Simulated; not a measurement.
# Sn4Li4Au4Lu2, PBEsol: a self-consistent calculation at fixed positions

Program: an electronic-structure code (development build), plane waves with its own PAW datasets. The cell is a stack of two films. It was generated, and needn't be a real material.

## Input

Lengths are in Å, energies in eV and positions fractional. Keys for the starting density, mixing and convergence are left out.

```yaml
crystal:
  lattice:
    - [4.536316, 0.093721, -0.023721]
    - [2.186993, -3.893953, -0.048291]
    - [-0.081546, 0.144612, 15.601908]
  atoms:
    - { symbol: Sn, position: [0.769045, 0.164585, 0.031439] }
    - { symbol: Sn, position: [0.144759, 0.485213, 0.262582] }
    - { symbol: Li, position: [0.130541, 0.479282, 0.088736] }
    - { symbol: Li, position: [0.470134, 0.832658, 0.323214] }
    - { symbol: Li, position: [0.801159, 0.144304, 0.195833] }
    - { symbol: Li, position: [0.13612, 0.490454, 0.433201] }
    - { symbol: Au, position: [0.452383, 0.824877, 0.143699] }
    - { symbol: Au, position: [0.773011, 0.162182, 0.379482] }
    - { symbol: Sn, position: [0.393726, 0.644731, 0.55] }
    - { symbol: Sn, position: [0.718828, 0.975754, 0.796863] }
    - { symbol: Lu, position: [0.053327, 0.298866, 0.672178] }
    - { symbol: Lu, position: [0.403479, 0.657016, 0.911581] }
    - { symbol: Au, position: [0.734302, 0.967831, 0.607318] }
    - { symbol: Au, position: [0.064599, 0.304089, 0.852605] }
kpoints:
  mp_grid: { grid: [5, 5, 2], shift: [0.5, 0.5, 0.5] }
magnetization:
  spin_polarized: false
scf:
  occupations: { method: fermi_dirac, width: 0.0914 }
  lower_state_search: "off"
hamiltonian:
  pseudopotentials: { kind: paw }
  xc: pbesol
basis:
  ecutwfc: 420
```

## Result

- Free energy: -105868.4946 eV per cell, -7562.0353 eV per atom (its zero depends on the PAW datasets)
- Energy extrapolated to zero smearing: -105868.4394 eV per cell
- Valence electrons: 194
- k-points at the start of the run: 25
- Spin: not polarised

Electrons near each atom are the smooth valence density's integral over a sphere (radii in Å: Sn 1.40, Li 1.40, Au 1.40, Lu 1.40). The spheres may overlap, only waves up to 11 Å⁻¹ are summed, and the values aren't ionic charges.

| Atom | Electrons |
|---|---|
| Sn 1 | 12.32 |
| Sn 2 | 12.24 |
| Li 3 | 2.95 |
| Li 4 | 2.88 |
| Li 5 | 3.00 |
| Li 6 | 2.91 |
| Au 7 | 17.79 |
| Au 8 | 17.77 |
| Sn 9 | 12.35 |
| Sn 10 | 12.41 |
| Lu 11 | 22.97 |
| Lu 12 | 23.02 |
| Au 13 | 18.06 |
| Au 14 | 18.12 |

Long-wave Fourier components of the smooth valence density, as its integral over the cell times exp(-iG·r), in electrons:

| h k l | d, Å | Re | Im |
|---|---|---|---|
| 0 0 1 | 15.599 | 6.73 | 26.6 |
| 0 0 2 | 7.800 | -8.60 | -1.54 |
| 0 0 3 | 5.200 | 3.11 | 24.0 |
| 1 0 0 | 4.001 | 1.47 | 4.97 |
| 0 1 0 | 3.938 | 3.37 | -12.7 |
| 0 0 4 | 3.900 | -49.1 | -0.09 |
| 1 0 -1 | 3.876 | -15.0 | -29.5 |
| 1 0 1 | 3.876 | -14.2 | 2.26 |
| 1 1 0 | 3.860 | 9.94 | -8.31 |
| 0 1 -1 | 3.835 | -18.7 | 12.2 |
| 0 1 1 | 3.801 | 4.69 | 11.9 |
| 1 1 -1 | 3.764 | -2.65 | -5.79 |
| 1 1 1 | 3.731 | 18.0 | -31.4 |
| 1 0 -2 | 3.560 | -27.2 | 4.92 |

This state isn't known to be the ground state.
